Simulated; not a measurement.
# Ca4Sr4Ga4, r2SCAN: a self-consistent calculation at fixed positions

Program: an electronic-structure code (development build), plane waves with its own PAW datasets. The cell is a known structure type with other elements put in, then strained and with its atoms displaced. It was generated, and needn't be a real material.

## Input

Lengths are in Å, energies in eV and positions fractional. Keys for the starting density, mixing and convergence are left out.

```yaml
crystal:
  lattice:
    - [7.59789, 0.17618, 0.112968]
    - [0.107326, 4.763673, 0.034791]
    - [0.127708, 0.064562, 9.115166]
  atoms:
    - { symbol: Ca, position: [0.141382, 0.184605, 0.071093] }
    - { symbol: Ca, position: [0.359418, 0.769395, 0.565219] }
    - { symbol: Ca, position: [0.64079, 0.205438, 0.435672] }
    - { symbol: Ca, position: [0.859971, 0.754591, 0.961624] }
    - { symbol: Sr, position: [0.988336, 0.307468, 0.694754] }
    - { symbol: Sr, position: [0.453174, 0.745509, 0.181108] }
    - { symbol: Sr, position: [0.557495, 0.235707, 0.830371] }
    - { symbol: Sr, position: [0.964909, 0.805308, 0.293426] }
    - { symbol: Ga, position: [0.280546, 0.216652, 0.407416] }
    - { symbol: Ga, position: [0.2334, 0.776, 0.940592] }
    - { symbol: Ga, position: [0.802436, 0.290131, 0.107209] }
    - { symbol: Ga, position: [0.709131, 0.726516, 0.608527] }
kpoints:
  mp_grid: { grid: [3, 4, 2], shift: [0.5, 0.5, 0.5] }
magnetization:
  spin_polarized: false
scf:
  occupations: { method: methfessel_paxton, width: 0.0293 }
  lower_state_search: "off"
hamiltonian:
  pseudopotentials: { kind: paw }
  xc: r2scan
basis:
  ecutwfc: 500
```

## Result

- Free energy: -36667.3834 eV per cell, -3055.6153 eV per atom (its zero depends on the PAW datasets)
- Energy extrapolated to zero smearing: -36667.3830 eV per cell
- Valence electrons: 132
- k-points at the start of the run: 12
- Spin: not polarised

Electrons near each atom are the smooth valence density's integral over a sphere (radii in Å: Ca 1.40, Sr 1.40, Ga 1.40). The spheres may overlap, only waves up to 11 Å⁻¹ are summed, and the values aren't ionic charges.

| Atom | Electrons |
|---|---|
| Ca 1 | 8.79 |
| Ca 2 | 8.59 |
| Ca 3 | 8.58 |
| Ca 4 | 8.66 |
| Sr 5 | 8.05 |
| Sr 6 | 8.12 |
| Sr 7 | 8.07 |
| Sr 8 | 8.11 |
| Ga 9 | 12.10 |
| Ga 10 | 12.22 |
| Ga 11 | 12.25 |
| Ga 12 | 12.15 |

Long-wave Fourier components of the smooth valence density, as its integral over the cell times exp(-iG·r), in electrons:

| h k l | d, Å | Re | Im |
|---|---|---|---|
| 0 0 1 | 9.112 | 4.24 | -4.48 |
| 1 0 0 | 7.590 | 0.49 | 2.27 |
| 1 0 1 | 5.915 | 11.6 | -4.55 |
| 1 0 -1 | 5.752 | 21.3 | 1.99 |
| 0 1 0 | 4.760 | 6.37 | 1.28 |
| 0 0 2 | 4.556 | 19.7 | -6.69 |
| 0 1 1 | 4.242 | -10.6 | -1.92 |
| 0 1 -1 | 4.196 | 9.52 | 8.13 |
| 1 1 0 | 4.117 | 2.12 | -11.6 |
| 1 0 2 | 3.956 | 16.4 | -11.9 |
| 1 -1 0 | 3.952 | -4.09 | -5.70 |
| 1 0 -2 | 3.858 | -20.4 | -3.25 |
| 2 0 0 | 3.795 | -21.7 | 5.76 |
| 1 1 1 | 3.791 | 19.4 | -6.75 |

This state isn't known to be the ground state.
